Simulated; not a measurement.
# O2Zr2Br6, r2SCANh: a self-consistent calculation at fixed positions

Program: an electronic-structure code (development build), plane waves with its own PAW datasets. The cell is a known structure type with other elements put in, at an estimated volume. It was generated, and needn't be a real material.

## Input

Lengths are in Å, energies in eV and positions fractional. Keys for the starting density, mixing and convergence are left out.

```yaml
crystal:
  lattice:
    - [0.0, 3.811382, 0.0]
    - [8.325276, -1.905691, 0.0]
    - [3.689587, 0.0, -8.4171]
  atoms:
    - { symbol: O, position: [0.731, 0.462, 0.579] }
    - { symbol: O, position: [0.269, 0.538, 0.421] }
    - { symbol: Zr, position: [0.196, 0.392, 0.6849] }
    - { symbol: Zr, position: [0.804, 0.608, 0.3151] }
    - { symbol: Br, position: [0.33, 0.66, 0.7505] }
    - { symbol: Br, position: [0.67, 0.34, 0.2495] }
    - { symbol: Br, position: [0.6169, 0.2338, 0.9341] }
    - { symbol: Br, position: [0.3831, 0.7662, 0.0659] }
    - { symbol: Br, position: [0.0479, 0.0958, 0.6497] }
    - { symbol: Br, position: [0.9521, 0.9042, 0.3503] }
kpoints:
  mp_grid: { grid: [3, 2, 1], shift: [0, 0, 0] }
magnetization:
  spin_polarized: false
scf:
  occupations: { method: gaussian, width: 0.0304 }
hamiltonian:
  pseudopotentials: { kind: paw }
  xc: r2scanh
total_charge: 1
basis:
  ecutwfc: 500
```

## Result

The hybrid ran on the mesh above. Its free energy and density were then corrected to a 5×3×2 mesh, by adding the change that an r2SCAN run showed between the two meshes.

- Free energy: -26295.8961 eV per cell, -2629.5896 eV per atom (its zero depends on the PAW datasets)
- Valence electrons: 77
- k-points at the start of the run: 4
- Spin: not polarised

Electrons near each atom are the smooth valence density's integral over a sphere (radii in Å: O 0.95, Zr 1.40, Br 1.40). The spheres may overlap, only waves up to 11 Å⁻¹ are summed, and the values aren't ionic charges.

| Atom | Electrons |
|---|---|
| O 1 | 5.73 |
| O 2 | 5.73 |
| Zr 3 | 9.94 |
| Zr 4 | 9.94 |
| Br 5 | 5.94 |
| Br 6 | 5.94 |
| Br 7 | 5.94 |
| Br 8 | 5.94 |
| Br 9 | 5.91 |
| Br 10 | 5.91 |

Long-wave Fourier components of the smooth valence density, as its integral over the cell times exp(-iG·r), in electrons:

| h k l | d, Å | Re | Im |
|---|---|---|---|
| 0 0 1 | 8.417 | -14.6 | 0.00 |
| 0 1 0 | 7.625 | -22.6 | 0.00 |
| 0 1 1 | 7.292 | 24.6 | 0.00 |
| 0 1 -1 | 4.777 | -0.34 | 0.00 |
| 0 1 2 | 4.534 | -1.57 | 0.00 |
| 0 0 2 | 4.209 | -10.5 | 0.00 |
| 0 2 1 | 4.156 | -20.0 | 0.00 |
| 0 2 0 | 3.812 | 3.85 | 0.00 |
| 1 0 0 | 3.698 | 1.46 | 0.00 |
| 1 -1 0 | 3.698 | 1.46 | 0.00 |
| 0 2 2 | 3.646 | 8.35 | 0.00 |
| 1 0 1 | 3.514 | 3.37 | 0.00 |
| 1 -1 -1 | 3.514 | 3.36 | 0.00 |
| 1 0 -1 | 3.270 | -20.6 | 0.00 |

This state isn't known to be the ground state.
